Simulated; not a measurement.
# V4F6, r2SCAN: a self-consistent calculation at fixed positions

Program: an electronic-structure code (development build), plane waves with its own PAW datasets. The cell is a known structure type with other elements put in, at an estimated volume. It was generated, and needn't be a real material.

## Input

Lengths are in Å, energies in eV and positions fractional. Keys for the starting density, mixing and convergence are left out.

```yaml
crystal:
  lattice:
    - [5.00772792, 0.0, 0.0]
    - [-2.50386396, 4.33682183, 0.0]
    - [0.0, -2.89121119, 4.55674936]
  atoms:
    - { symbol: V, position: [0.352, 0.704, 0.056] }
    - { symbol: V, position: [0.148, 0.296, 0.444] }
    - { symbol: V, position: [0.648, 0.296, 0.944] }
    - { symbol: V, position: [0.852, 0.704, 0.556] }
    - { symbol: F, position: [0.556, 0.5, 0.75] }
    - { symbol: F, position: [0.25, 0.806, 0.75] }
    - { symbol: F, position: [0.944, 0.194, 0.75] }
    - { symbol: F, position: [0.444, 0.5, 0.25] }
    - { symbol: F, position: [0.75, 0.194, 0.25] }
    - { symbol: F, position: [0.056, 0.806, 0.25] }
kpoints:
  mp_grid: { grid: [4, 5, 4], shift: [0.0, 0.0, 0.0] }
magnetization:
  spin_polarized: false
scf:
  occupations: { method: tetrahedron }
  lower_state_search: "off"
hamiltonian:
  pseudopotentials: { kind: paw }
  xc: r2scan
basis:
  ecutwfc: 500
```

## Result

- Free energy: -16522.6045 eV per cell, -1652.2605 eV per atom (its zero depends on the PAW datasets)
- Valence electrons: 94
- k-points at the start of the run: 42
- Spin: not polarised

Electrons near each atom are the smooth valence density's integral over a sphere (radii in Å: V 1.40, F 0.96). The spheres may overlap, only waves up to 11 Å⁻¹ are summed, and the values aren't ionic charges.

| Atom | Electrons |
|---|---|
| V 1 | 12.94 |
| V 2 | 12.94 |
| V 3 | 12.94 |
| V 4 | 12.94 |
| F 5 | 6.88 |
| F 6 | 6.88 |
| F 7 | 6.88 |
| F 8 | 6.88 |
| F 9 | 6.88 |
| F 10 | 6.88 |

Long-wave Fourier components of the smooth valence density, as its integral over the cell times exp(-iG·r), in electrons:

| h k l | d, Å | Re | Im |
|---|---|---|---|
| 0 1 0 | 3.662 | -14.6 | 0.00 |
| 1 0 -1 | 3.662 | -14.6 | 0.00 |
| 1 -1 1 | 3.662 | -14.6 | 0.00 |
| 1 0 1 | 2.684 | -22.9 | 0.00 |
| 1 -1 -1 | 2.684 | -22.9 | 0.00 |
| 0 1 -2 | 2.684 | -22.9 | 0.00 |
| 1 1 -1 | 2.504 | 15.3 | 0.00 |
| 1 -2 1 | 2.504 | 15.3 | 0.00 |
| 2 -1 0 | 2.504 | 15.3 | 0.00 |
| 0 0 2 | 2.278 | -6.66 | 0.00 |
| 1 1 0 | 2.194 | 22.0 | 0.00 |
| 1 -2 0 | 2.194 | -22.0 | 0.00 |
| 1 1 -2 | 2.194 | -22.0 | 0.00 |
| 1 -2 2 | 2.194 | 22.0 | 0.00 |

This state isn't known to be the ground state.
